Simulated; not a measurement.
# Ti2Ni2, PBE: a self-consistent calculation at fixed positions

Program: an electronic-structure code (development build), plane waves with its own PAW datasets. The cell matches entry 1523323 of the Crystallography Open Database, at 1.002 times its volume per atom.

## Input

Lengths are in Å, energies in eV and positions fractional. Keys for the starting density, mixing and convergence are left out.

```yaml
crystal:
  lattice:
    - [4.668504, 0.0, 0.0]
    - [0.0, 4.113087, 0.0]
    - [-0.406665, 0.0, 2.857375]
  atoms:
    - { symbol: Ti, position: [0.267, 0.25, 0.561] }
    - { symbol: Ti, position: [0.733, 0.75, 0.439] }
    - { symbol: Ni, position: [0.83, 0.25, 0.966] }
    - { symbol: Ni, position: [0.17, 0.75, 0.034] }
kpoints:
  mp_grid: { grid: [4, 5, 6], shift: [0.5, 0.5, 0.5] }
magnetization:
  spin_polarized: false
scf:
  occupations: { method: fermi_dirac }
  lower_state_search: "off"
hamiltonian:
  pseudopotentials: { kind: paw }
  xc: pbe
basis:
  ecutwfc: 420
```

## Result

- Free energy: -16680.3444 eV per cell, -4170.0861 eV per atom (its zero depends on the PAW datasets)
- Energy extrapolated to zero smearing: -16680.2760 eV per cell
- Valence electrons: 60
- k-points at the start of the run: 36
- Spin: not polarised

Electrons near each atom are the smooth valence density's integral over a sphere (radii in Å: Ti 1.40, Ni 1.38). The spheres may overlap, only waves up to 11 Å⁻¹ are summed, and the values aren't ionic charges.

| Atom | Electrons |
|---|---|
| Ti 1 | 11.08 |
| Ti 2 | 11.08 |
| Ni 3 | 17.95 |
| Ni 4 | 17.95 |

Long-wave Fourier components of the smooth valence density, as its integral over the cell times exp(-iG·r), in electrons:

| h k l | d, Å | Re | Im |
|---|---|---|---|
| 1 0 0 | 4.622 | 13.3 | 0.00 |
| 1 1 0 | 3.073 | 9.40 | 0.00 |
| 1 -1 0 | 3.073 | -9.40 | 0.00 |
| 0 0 1 | 2.857 | 13.0 | 0.00 |
| 1 0 -1 | 2.600 | 13.0 | 0.00 |
| 0 1 1 | 2.347 | 9.33 | 0.00 |
| 0 1 -1 | 2.347 | -9.33 | 0.00 |
| 2 0 0 | 2.311 | -23.6 | 0.00 |
| 1 0 1 | 2.290 | 11.9 | 0.00 |
| 1 1 -1 | 2.198 | 27.2 | 0.00 |
| 1 -1 -1 | 2.198 | -27.2 | 0.00 |
| 0 2 0 | 2.057 | -31.2 | 0.00 |
| 2 1 0 | 2.015 | 19.6 | 0.00 |
| 2 -1 0 | 2.015 | -19.6 | 0.00 |

This state isn't known to be the ground state.
